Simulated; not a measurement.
# Ca2Ti2N4, PBEsol: a self-consistent calculation at fixed positions

Program: an electronic-structure code (development build), plane waves with its own PAW datasets. The cell matches entry 4002732 of the Crystallography Open Database, at 1.032 times its volume per atom.

## Input

Lengths are in Å, energies in eV and positions fractional. Keys for the starting density, mixing and convergence are left out.

```yaml
crystal:
  lattice:
    - [3.978052, 0.0, 0.0]
    - [0.0, 3.651238, 0.0]
    - [0.0, 0.0, 7.62171]
  atoms:
    - { symbol: Ca, position: [0.25, 0.75, 0.849] }
    - { symbol: Ca, position: [0.75, 0.25, 0.151] }
    - { symbol: Ti, position: [0.25, 0.75, 0.414] }
    - { symbol: Ti, position: [0.75, 0.25, 0.586] }
    - { symbol: "N", position: [0.25, 0.25, 0.5255] }
    - { symbol: "N", position: [0.75, 0.75, 0.4745] }
    - { symbol: "N", position: [0.25, 0.75, 0.1632] }
    - { symbol: "N", position: [0.75, 0.25, 0.8368] }
kpoints:
  mp_grid: { grid: [5, 5, 3], shift: [0.5, 0.0, 0.0] }
magnetization:
  spin_polarized: false
scf:
  occupations: { method: fermi_dirac }
  lower_state_search: "off"
hamiltonian:
  pseudopotentials: { kind: paw }
  xc: pbesol
basis:
  ecutwfc: 420
```

## Result

- Free energy: -10061.1131 eV per cell, -1257.6391 eV per atom (its zero depends on the PAW datasets)
- Energy extrapolated to zero smearing: -10061.1121 eV per cell
- Valence electrons: 64
- k-points at the start of the run: 18
- Spin: not polarised

Electrons near each atom are the smooth valence density's integral over a sphere (radii in Å: Ca 1.40, Ti 1.40, N 1.02). The spheres may overlap, only waves up to 11 Å⁻¹ are summed, and the values aren't ionic charges.

| Atom | Electrons |
|---|---|
| Ca 1 | 8.48 |
| Ca 2 | 8.48 |
| Ti 3 | 11.87 |
| Ti 4 | 11.87 |
| N 5 | 4.98 |
| N 6 | 4.98 |
| N 7 | 4.75 |
| N 8 | 4.75 |

Long-wave Fourier components of the smooth valence density, as its integral over the cell times exp(-iG·r), in electrons:

| h k l | d, Å | Re | Im |
|---|---|---|---|
| 0 0 1 | 7.622 | -12.7 | 0.00 |
| 0 0 2 | 3.811 | 7.57 | 0.00 |
| 1 0 1 | 3.527 | -3.58 | 0.00 |
| 1 0 -1 | 3.527 | 3.58 | 0.00 |
| 0 1 1 | 3.293 | 5.82 | 0.00 |
| 0 1 -1 | 3.293 | -5.82 | 0.00 |
| 1 0 2 | 2.752 | 14.1 | 0.00 |
| 1 0 -2 | 2.752 | -14.1 | 0.00 |
| 1 1 0 | 2.690 | 23.4 | 0.00 |
| 1 -1 0 | 2.690 | -23.4 | 0.00 |
| 0 1 2 | 2.636 | -17.5 | 0.00 |
| 0 1 -2 | 2.636 | 17.5 | 0.00 |
| 0 0 3 | 2.541 | -19.9 | 0.00 |
| 1 1 1 | 2.537 | 3.76 | 0.00 |

This state isn't known to be the ground state.
